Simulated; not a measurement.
# S4C4Pb2N4, PBE: a self-consistent calculation at fixed positions

Program: an electronic-structure code (development build), plane waves with its own PAW datasets. The cell is strained, with displaced atoms. It was generated, and needn't be a real material.

## Input

Lengths are in Å, energies in eV and positions fractional. Keys for the starting density, mixing and convergence are left out.

```yaml
crystal:
  lattice:
    - [4.981386, 3.364394, 0.035135]
    - [4.934318, -3.294906, 0.017938]
    - [0.304978, -0.019214, -8.435113]
  atoms:
    - { symbol: S, position: [0.234417, 0.353587, 0.827608] }
    - { symbol: S, position: [0.651074, 0.762133, 0.672765] }
    - { symbol: S, position: [0.762681, 0.647636, 0.170074] }
    - { symbol: S, position: [0.350915, 0.231942, 0.326756] }
    - { symbol: C, position: [0.520578, 0.243216, 0.900223] }
    - { symbol: C, position: [0.753648, 0.482883, 0.603192] }
    - { symbol: C, position: [0.483757, 0.755295, 0.102473] }
    - { symbol: C, position: [0.247801, 0.511553, 0.397665] }
    - { symbol: Pb, position: [0.111443, 0.890183, 0.751048] }
    - { symbol: Pb, position: [0.885855, 0.115527, 0.249616] }
    - { symbol: "N", position: [0.71777, 0.164504, 0.946098] }
    - { symbol: "N", position: [0.835352, 0.280977, 0.551204] }
    - { symbol: "N", position: [0.282668, 0.834718, 0.051759] }
    - { symbol: "N", position: [0.16865, 0.718726, 0.445498] }
kpoints:
  mp_grid: { grid: [3, 4, 2], shift: [0.0, 0.5, 0.0] }
magnetization:
  spin_polarized: false
scf:
  occupations: { method: fermi_dirac }
  lower_state_search: "off"
hamiltonian:
  pseudopotentials: { kind: paw }
  xc: pbe
basis:
  ecutwfc: 420
```

## Result

- Free energy: -29958.9715 eV per cell, -2139.9265 eV per atom (its zero depends on the PAW datasets)
- Energy extrapolated to zero smearing: -29958.9715 eV per cell
- Valence electrons: 88
- k-points at the start of the run: 12
- Spin: not polarised

Electrons near each atom are the smooth valence density's integral over a sphere (radii in Å: S 1.32, C 1.06, Pb 1.40, N 1.02). The spheres may overlap, only waves up to 11 Å⁻¹ are summed, and the values aren't ionic charges.

| Atom | Electrons |
|---|---|
| S 1 | 5.49 |
| S 2 | 5.59 |
| S 3 | 5.59 |
| S 4 | 5.58 |
| C 5 | 4.75 |
| C 6 | 4.71 |
| C 7 | 4.69 |
| C 8 | 4.65 |
| Pb 9 | 11.71 |
| Pb 10 | 11.71 |
| N 11 | 5.31 |
| N 12 | 5.23 |
| N 13 | 5.22 |
| N 14 | 5.19 |

Long-wave Fourier components of the smooth valence density, as the integral over the cell of the density times exp(-iG·r), in electrons:

| h k l | d, Å | Re | Im |
|---|---|---|---|
| 0 0 1 | 8.437 | 0.25 | -0.03 |
| 1 0 0 | 5.564 | 8.46 | 0.20 |
| 0 1 0 | 5.491 | 8.60 | -0.36 |
| 1 1 0 | 4.955 | 20.0 | -0.41 |
| 1 0 1 | 4.673 | -2.34 | 0.36 |
| 0 1 1 | 4.647 | 2.16 | 0.29 |
| 1 0 -1 | 4.617 | -13.3 | -0.18 |
| 0 1 -1 | 4.558 | 13.6 | 0.06 |
| 1 1 1 | 4.331 | -0.11 | 0.12 |
| 0 0 2 | 4.218 | -11.6 | 0.18 |
| 1 1 -1 | 4.216 | 0.10 | 0.06 |
| 1 0 2 | 3.383 | 2.65 | 0.06 |
| 0 1 2 | 3.380 | 2.58 | 0.36 |
| 1 0 -2 | 3.340 | -23.1 | -0.12 |

This state isn't known to be the ground state.
